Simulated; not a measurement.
# Ag2Cd4Ga2S8, r2SCAN: a self-consistent calculation at fixed positions

Program: an electronic-structure code (development build), plane waves with its own PAW datasets. The cell is disordered. It was generated, and needn't be a real material.

## Input

Lengths are in Å, energies in eV and positions fractional. Keys for the starting density, mixing and convergence are left out.

```yaml
crystal:
  lattice:
    - [7.424045, 0.97672, 1.357143]
    - [0.937526, 6.571559, 0.288712]
    - [-1.074048, -1.531307, 7.793648]
  atoms:
    - { symbol: Ag, position: [0.971576, 0.411454, 0.728537] }
    - { symbol: Ag, position: [0.944489, 0.227739, 0.334133] }
    - { symbol: Cd, position: [0.355971, 0.152073, 0.523932] }
    - { symbol: Cd, position: [0.568142, 0.512336, 0.590541] }
    - { symbol: Cd, position: [0.05991, 0.66355, 0.349185] }
    - { symbol: Cd, position: [0.796839, 0.019443, 0.636978] }
    - { symbol: Ga, position: [0.202573, 0.849317, 0.693571] }
    - { symbol: Ga, position: [0.324459, 0.864923, 0.191581] }
    - { symbol: S, position: [0.230169, 0.584691, 0.93437] }
    - { symbol: S, position: [0.913348, 0.885327, 0.015812] }
    - { symbol: S, position: [0.295237, 0.196122, 0.011607] }
    - { symbol: S, position: [0.815077, 0.49909, 0.080137] }
    - { symbol: S, position: [0.58826, 0.840135, 0.925075] }
    - { symbol: S, position: [0.571778, 0.334928, 0.913569] }
    - { symbol: S, position: [0.611382, 0.14943, 0.186935] }
    - { symbol: S, position: [0.659628, 0.809711, 0.336935] }
kpoints:
  mp_grid: { grid: [3, 3, 3], shift: [0.5, 0.0, 0.0] }
magnetization:
  spin_polarized: false
scf:
  occupations: { method: fermi_dirac }
  lower_state_search: "off"
hamiltonian:
  pseudopotentials: { kind: paw }
  xc: r2scan
basis:
  ecutwfc: 500
```

## Result

- Free energy: -63099.1011 eV per cell, -3943.6938 eV per atom (its zero depends on the PAW datasets)
- Energy extrapolated to zero smearing: -63098.9547 eV per cell
- Valence electrons: 192
- k-points at the start of the run: 14
- Spin: not polarised

Electrons near each atom are the smooth valence density's integral over a sphere (radii in Å: Ag 1.40, Cd 1.40, Ga 1.40, S 1.32). The spheres may overlap, only waves up to 11 Å⁻¹ are summed, and the values aren't ionic charges.

| Atom | Electrons |
|---|---|
| Ag 1 | 17.81 |
| Ag 2 | 17.81 |
| Cd 3 | 18.56 |
| Cd 4 | 18.53 |
| Cd 5 | 18.53 |
| Cd 6 | 18.53 |
| Ga 7 | 11.59 |
| Ga 8 | 11.61 |
| S 9 | 5.06 |
| S 10 | 4.97 |
| S 11 | 4.98 |
| S 12 | 4.98 |
| S 13 | 4.97 |
| S 14 | 5.00 |
| S 15 | 4.97 |
| S 16 | 5.07 |

Long-wave Fourier components of the smooth valence density, as the integral over the cell of the density times exp(-iG·r), in electrons:

| h k l | d, Å | Re | Im |
|---|---|---|---|
| 0 0 1 | 7.887 | -39.7 | 8.51 |
| 1 0 0 | 7.306 | 16.1 | 1.04 |
| 0 1 0 | 6.292 | 4.43 | -6.23 |
| 1 1 0 | 5.604 | 4.64 | -6.00 |
| 1 0 1 | 5.547 | -13.3 | -10.7 |
| 0 1 -1 | 5.408 | -11.0 | 20.1 |
| 1 0 -1 | 5.190 | 5.08 | 5.97 |
| 1 1 -1 | 4.817 | -2.00 | -6.72 |
| 0 1 1 | 4.542 | 5.74 | 4.26 |
| 1 1 1 | 4.354 | -5.65 | 4.02 |
| 1 -1 0 | 4.220 | -22.3 | -6.35 |
| 1 -1 1 | 3.992 | -11.3 | 17.8 |
| 0 0 2 | 3.943 | -11.3 | -18.7 |
| 2 0 0 | 3.653 | 10.9 | 12.2 |

This state isn't known to be the ground state.
